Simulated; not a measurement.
# C4La2B4, r2SCAN: a self-consistent calculation at fixed positions

Program: an electronic-structure code (development build), plane waves with its own PAW datasets. The cell is a slab in vacuum. It was generated, and needn't be a real material.

## Input

Lengths are in Å, energies in eV and positions fractional. Keys for the starting density, mixing and convergence are left out.

```yaml
crystal:
  lattice:
    - [7.53041, 0.0, 0.0]
    - [-0.061389, 3.733789, 0.0]
    - [0.0, 0.0, 20.11139696]
  atoms:
    - { symbol: C, position: [0.250631, 0.198404, 0.56830356] }
    - { symbol: C, position: [0.763684, 0.56362, 0.42956917] }
    - { symbol: C, position: [0.252496, 0.841861, 0.55752006] }
    - { symbol: C, position: [0.731271, 0.499467, 0.49981248] }
    - { symbol: La, position: [0.013484, 0.96954, 0.45518146] }
    - { symbol: La, position: [0.510581, 0.06229, 0.46533224] }
    - { symbol: B, position: [0.239176, 0.527489, 0.49734495] }
    - { symbol: B, position: [0.745331, 0.241485, 0.57735407] }
    - { symbol: B, position: [0.237388, 0.502034, 0.42264593] }
    - { symbol: B, position: [0.703006, 0.745545, 0.56254143] }
kpoints:
  mp_grid: { grid: [3, 5, 1], shift: [0.0, 0.5, 0.0] }
magnetization:
  spin_polarized: false
scf:
  occupations: { method: gaussian, width: 0.138 }
  lower_state_search: "off"
hamiltonian:
  pseudopotentials: { kind: paw }
  xc: r2scan
efield:
  axis: 3
  dipole_correction: true
basis:
  ecutwfc: 500
```

## Result

- Free energy: -14152.3173 eV per cell, -1415.2317 eV per atom (its zero depends on the PAW datasets)
- Energy extrapolated to zero smearing: -14152.2918 eV per cell
- Valence electrons: 50
- k-points at the start of the run: 8
- Spin: not polarised

Electrons near each atom are the smooth valence density's integral over a sphere (radii in Å: C 1.06, La 1.40, B 1.15). The spheres may overlap, only waves up to 11 Å⁻¹ are summed, and the values aren't ionic charges.

| Atom | Electrons |
|---|---|
| C 1 | 3.95 |
| C 2 | 3.89 |
| C 3 | 4.08 |
| C 4 | 4.30 |
| La 5 | 8.34 |
| La 6 | 8.31 |
| B 7 | 3.40 |
| B 8 | 2.50 |
| B 9 | 2.98 |
| B 10 | 2.92 |

Long-wave Fourier components of the smooth valence density, as its integral over the cell times exp(-iG·r), in electrons:

| h k l | d, Å | Re | Im |
|---|---|---|---|
| 0 0 1 | 20.111 | -46.3 | -2.82 |
| 0 0 2 | 10.056 | 36.6 | 5.12 |
| 1 0 0 | 7.529 | -0.64 | -0.47 |
| 1 0 1 | 7.051 | 1.57 | -0.77 |
| 1 0 -1 | 7.051 | -0.08 | 1.56 |
| 0 0 3 | 6.704 | -23.7 | -6.59 |
| 1 0 2 | 6.027 | -2.73 | 1.81 |
| 1 0 -2 | 6.027 | 0.67 | -2.17 |
| 0 0 4 | 5.028 | 11.0 | 7.20 |
| 1 0 3 | 5.007 | 3.91 | -2.42 |
| 1 0 -3 | 5.007 | -1.15 | 2.16 |
| 1 0 4 | 4.181 | -4.74 | 2.56 |
| 1 0 -4 | 4.181 | 1.38 | -1.52 |
| 0 0 5 | 4.022 | -1.01 | -7.11 |

This state isn't known to be the ground state.
